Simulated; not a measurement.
# O2Np2I2, a composed functional: a self-consistent calculation at fixed positions

Program: an electronic-structure code (development build), plane waves with its own PAW datasets. The cell matches entry 4031410 of the Crystallography Open Database, at 1.001 times its volume per atom. It carries a charge of +2 e.

## Input

Lengths are in Å, energies in eV and positions fractional. Keys for the starting density, mixing and convergence are left out.

```yaml
crystal:
  lattice:
    - [4.052924, 0.0, 0.0]
    - [0.0, 4.052924, 0.0]
    - [0.0, 0.0, 9.197366]
  atoms:
    - { symbol: O, position: [0.0, 0.0, 0.0] }
    - { symbol: O, position: [0.5, 0.5, 0.0] }
    - { symbol: Np, position: [0.0, 0.5, 0.1311] }
    - { symbol: Np, position: [0.5, 0.0, 0.8689] }
    - { symbol: I, position: [0.0, 0.5, 0.6699] }
    - { symbol: I, position: [0.5, 0.0, 0.3301] }
kpoints:
  mp_grid: { grid: [3, 3, 1], shift: [0, 0, 0] }
magnetization:
  spin_polarized: false
scf:
  occupations: { method: fermi_dirac }
hamiltonian:
  pseudopotentials: { kind: paw }
  xc:
    exchange: pbe
    correlation: pbe
    exx: { coeff: 0.246, omega: 0.282 }
total_charge: 2
basis:
  ecutwfc: 420
```

## Result

The hybrid ran on the mesh above. Its free energy and density were then corrected to a 5×5×2 mesh, by adding the change that a PBE run showed between the two meshes.

- Free energy: -45321.7048 eV per cell, -7553.6175 eV per atom (its zero depends on the PAW datasets)
- Valence electrons: 74
- Spin: not polarised

Electrons near each atom are the smooth valence density's integral over a sphere (radii in Å: O 0.95, Np 1.40, I 1.40). The spheres may overlap, only waves up to 11 Å⁻¹ are summed, and the values aren't ionic charges.

| Atom | Electrons |
|---|---|
| O 1 | 5.69 |
| O 2 | 5.70 |
| Np 3 | 11.65 |
| Np 4 | 11.65 |
| I 5 | 14.92 |
| I 6 | 14.92 |

Long-wave Fourier components of the smooth valence density, as the integral over the cell of the density times exp(-iG·r), in electrons:

| h k l | d, Å | Re | Im |
|---|---|---|---|
| 0 0 1 | 9.197 | 14.4 | 0.00 |
| 0 0 2 | 4.599 | -4.98 | 0.00 |
| 0 1 0 | 4.053 | 0.04 | 0.00 |
| 1 0 0 | 4.053 | 0.04 | 0.00 |
| 0 1 1 | 3.709 | 0.00 | -8.82 |
| 0 1 -1 | 3.709 | 0.00 | 8.82 |
| 1 0 1 | 3.709 | 0.00 | 8.82 |
| 1 0 -1 | 3.709 | 0.00 | -8.82 |
| 0 0 3 | 3.066 | 19.1 | 0.00 |
| 0 1 2 | 3.041 | -0.02 | 30.1 |
| 0 1 -2 | 3.041 | -0.02 | -30.1 |
| 1 0 2 | 3.041 | -0.02 | -30.1 |
| 1 0 -2 | 3.041 | -0.02 | 30.1 |
| 1 1 0 | 2.866 | -22.4 | 0.00 |

A later search on this cell and these settings reached a lower state, so the state above isn't the ground state.
